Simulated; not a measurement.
# Os2Ti2, LDA with spin-orbit coupling: a self-consistent calculation at fixed positions

Program: an electronic-structure code (development build), plane waves with its own PAW datasets. The cell matches entry 1523502 of the Crystallography Open Database, at 1.013 times its volume per atom.

## Input

Lengths are in Å, energies in eV and positions fractional. Keys for the starting density, mixing and convergence are left out.

```yaml
crystal:
  lattice:
    - [6.167358, 0.0, 0.0]
    - [0.0, 3.083679, 0.0]
    - [0.0, 0.0, 3.083679]
  atoms:
    - { symbol: Os, position: [0.0, 0.0, 0.0], spin: 2, spin_axis: [0.0, 0.0, 1.0] }
    - { symbol: Os, position: [0.5, 0.0, 0.0], spin: 2, spin_axis: [0.0, 0.0, 1.0] }
    - { symbol: Ti, position: [0.25, 0.5, 0.5], spin: 1, spin_axis: [0.0, 0.0, 1.0] }
    - { symbol: Ti, position: [0.75, 0.5, 0.5], spin: 1, spin_axis: [0.0, 0.0, 1.0] }
kpoints:
  mp_grid: { grid: [3, 6, 6], shift: [0.5, 0.0, 0.0] }
magnetization:
  noncollinear: true
  spin_orbit: true
scf:
  occupations: { method: fermi_dirac, width: 0.0188 }
hamiltonian:
  pseudopotentials: { kind: paw_fr }
  xc: lda
basis:
  ecutwfc: 420
```

## Result

- Free energy: -27196.7490 eV per cell, -6799.1873 eV per atom (its zero depends on the PAW datasets)
- Energy extrapolated to zero smearing: -27196.7483 eV per cell
- Valence electrons: 56
- k-points at the start of the run: 32
- Spin: spinor wavefunctions, with every site's spin moment under 0.01 μB

Electrons near each atom are the smooth valence density's integral over a sphere (radii in Å: Os 1.40, Ti 1.40). The spheres may overlap, only waves up to 11 Å⁻¹ are summed, and the values aren't ionic charges.

| Atom | Electrons |
|---|---|
| Os 1 | 14.99 |
| Os 2 | 14.99 |
| Ti 3 | 11.36 |
| Ti 4 | 11.36 |

Long-wave Fourier components of the smooth valence density, as its integral over the cell times exp(-iG·r), in electrons:

| h k l | d, Å | Re | Im |
|---|---|---|---|
| 0 0 1 | 3.084 | 3.75 | 0.00 |
| 0 1 0 | 3.084 | 3.75 | 0.00 |
| 2 0 0 | 3.084 | 3.72 | 0.00 |
| 0 1 1 | 2.180 | 22.4 | 0.00 |
| 0 1 -1 | 2.180 | 22.4 | 0.00 |
| 2 0 1 | 2.180 | 22.4 | 0.00 |
| 2 0 -1 | 2.180 | 22.4 | 0.00 |
| 2 1 0 | 2.180 | 22.4 | 0.00 |
| 2 -1 0 | 2.180 | 22.4 | 0.00 |
| 2 1 1 | 1.780 | -0.16 | 0.00 |
| 2 1 -1 | 1.780 | -0.16 | 0.00 |
| 2 -1 1 | 1.780 | -0.16 | 0.00 |
| 2 -1 -1 | 1.780 | -0.16 | 0.00 |
| 0 0 2 | 1.542 | 11.7 | 0.00 |

This state isn't known to be the ground state.
